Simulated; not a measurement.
# Cr2Zn2, PBE: a self-consistent calculation at fixed positions

Program: an electronic-structure code (development build), plane waves with its own PAW datasets. The cell is a known structure type with other elements put in, then strained and with its atoms displaced. It was generated, and needn't be a real material.

## Input

Lengths are in Å, energies in eV and positions fractional. Keys for the starting density, mixing and convergence are left out.

```yaml
crystal:
  lattice:
    - [4.463561, 0.042603, -0.023433]
    - [0.051524, 5.351702, -0.000732]
    - [0.002395, -0.000378, 4.630701]
  atoms:
    - { symbol: Cr, position: [0.997592, 0.196342, 0.254759] }
    - { symbol: Cr, position: [0.019591, 0.823042, 0.741345] }
    - { symbol: Zn, position: [0.514566, 0.678413, 0.260695] }
    - { symbol: Zn, position: [0.494646, 0.307363, 0.733116] }
kpoints:
  mp_grid: { grid: [4, 4, 4], shift: [0.5, 0.5, 0.0] }
magnetization:
  spin_polarized: false
scf:
  occupations: { method: fermi_dirac }
  lower_state_search: "off"
hamiltonian:
  pseudopotentials: { kind: paw }
  xc: pbe
basis:
  ecutwfc: 420
```

## Result

- Free energy: -13384.7036 eV per cell, -3346.1759 eV per atom (its zero depends on the PAW datasets)
- Energy extrapolated to zero smearing: -13384.5071 eV per cell
- Valence electrons: 52
- k-points at the start of the run: 32
- Spin: not polarised

Electrons near each atom are the smooth valence density's integral over a sphere (radii in Å: Cr 1.40, Zn 1.40). The spheres may overlap, only waves up to 11 Å⁻¹ are summed, and the values aren't ionic charges.

| Atom | Electrons |
|---|---|
| Cr 1 | 12.58 |
| Cr 2 | 12.57 |
| Zn 3 | 10.81 |
| Zn 4 | 10.82 |

Long-wave Fourier components of the smooth valence density, as its integral over the cell times exp(-iG·r), in electrons:

| h k l | d, Å | Re | Im |
|---|---|---|---|
| 0 1 0 | 5.351 | 1.15 | -0.95 |
| 0 0 1 | 4.631 | -2.75 | -0.05 |
| 1 0 0 | 4.463 | 2.76 | -0.65 |
| 0 1 -1 | 3.502 | 2.26 | -1.75 |
| 0 1 1 | 3.501 | -1.74 | 2.04 |
| 1 1 0 | 3.460 | 15.2 | -0.96 |
| 1 -1 0 | 3.396 | 14.6 | -0.55 |
| 1 0 -1 | 3.221 | -1.75 | 0.12 |
| 1 0 1 | 3.206 | 3.09 | -0.04 |
| 1 1 -1 | 2.777 | 29.7 | -2.00 |
| 1 1 1 | 2.767 | -31.3 | 1.09 |
| 1 -1 -1 | 2.743 | -31.4 | 1.46 |
| 1 -1 1 | 2.734 | 29.6 | -0.42 |
| 0 2 0 | 2.675 | -22.5 | 0.48 |

This state isn't known to be the ground state.
